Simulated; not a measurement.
# Se3Na4K4, r2SCAN: a self-consistent calculation at fixed positions

Program: an electronic-structure code (development build), plane waves with its own PAW datasets. The cell is a crystal's, with a point defect. It was generated, and needn't be a real material.

## Input

Lengths are in Å, energies in eV and positions fractional. Keys for the starting density, mixing and convergence are left out.

```yaml
crystal:
  lattice:
    - [8.003901, -0.025319, -0.027611]
    - [-0.015126, 4.80035, -0.016446]
    - [-0.029625, -0.029535, 8.707052]
  atoms:
    - { symbol: Se, position: [0.216543, 0.264665, 0.393655] }
    - { symbol: Se, position: [0.272087, 0.743064, 0.905656] }
    - { symbol: Se, position: [0.720471, 0.25868, 0.101448] }
    - { symbol: Na, position: [0.35973, 0.258703, 0.074585] }
    - { symbol: Na, position: [0.140608, 0.767025, 0.568791] }
    - { symbol: Na, position: [0.848581, 0.249567, 0.41861] }
    - { symbol: Na, position: [0.644253, 0.762589, 0.919139] }
    - { symbol: K, position: [0.492996, 0.249373, 0.683472] }
    - { symbol: K, position: [0.013308, 0.754668, 0.190987] }
    - { symbol: K, position: [0.985056, 0.257575, 0.813109] }
    - { symbol: K, position: [0.516616, 0.7459, 0.313508] }
kpoints:
  mp_grid: { grid: [3, 4, 2], shift: [0.5, 0.5, 0.0] }
magnetization:
  spin_polarized: false
scf:
  occupations: { method: fermi_dirac, width: 0.0106 }
  lower_state_search: "off"
hamiltonian:
  pseudopotentials: { kind: paw }
  xc: r2scan
basis:
  ecutwfc: 500
```

## Result

- Free energy: -28569.6740 eV per cell, -2597.2431 eV per atom (its zero depends on the PAW datasets)
- Energy extrapolated to zero smearing: -28569.6740 eV per cell
- Valence electrons: 120
- k-points at the start of the run: 12
- Spin: not polarised

Electrons near each atom are the smooth valence density's integral over a sphere (radii in Å: Se 1.40, Na 1.40, K 1.40). The spheres may overlap, only waves up to 11 Å⁻¹ are summed, and the values aren't ionic charges.

| Atom | Electrons |
|---|---|
| Se 1 | 15.05 |
| Se 2 | 15.05 |
| Se 3 | 15.06 |
| Na 4 | 8.29 |
| Na 5 | 8.25 |
| Na 6 | 8.26 |
| Na 7 | 8.25 |
| K 8 | 7.83 |
| K 9 | 7.84 |
| K 10 | 7.83 |
| K 11 | 7.82 |

Long-wave Fourier components of the smooth valence density, as its integral over the cell times exp(-iG·r), in electrons:

| h k l | d, Å | Re | Im |
|---|---|---|---|
| 0 0 1 | 8.707 | 12.4 | -10.5 |
| 1 0 0 | 8.004 | -2.02 | -13.8 |
| 1 0 -1 | 5.913 | -19.9 | 12.1 |
| 1 0 1 | 5.872 | -5.16 | 8.64 |
| 0 1 0 | 4.800 | -1.88 | -13.7 |
| 0 0 2 | 4.353 | 11.0 | 13.5 |
| 0 1 -1 | 4.216 | 12.9 | 8.76 |
| 0 1 1 | 4.191 | -14.3 | 11.5 |
| 1 -1 0 | 4.128 | -12.9 | 2.68 |
| 1 1 0 | 4.105 | 13.6 | -0.33 |
| 2 0 0 | 4.002 | -18.9 | -7.12 |
| 1 0 -2 | 3.835 | -16.8 | -8.58 |
| 1 0 2 | 3.813 | 14.6 | -1.49 |
| 1 -1 1 | 3.733 | -11.7 | -8.93 |

This state isn't known to be the ground state.
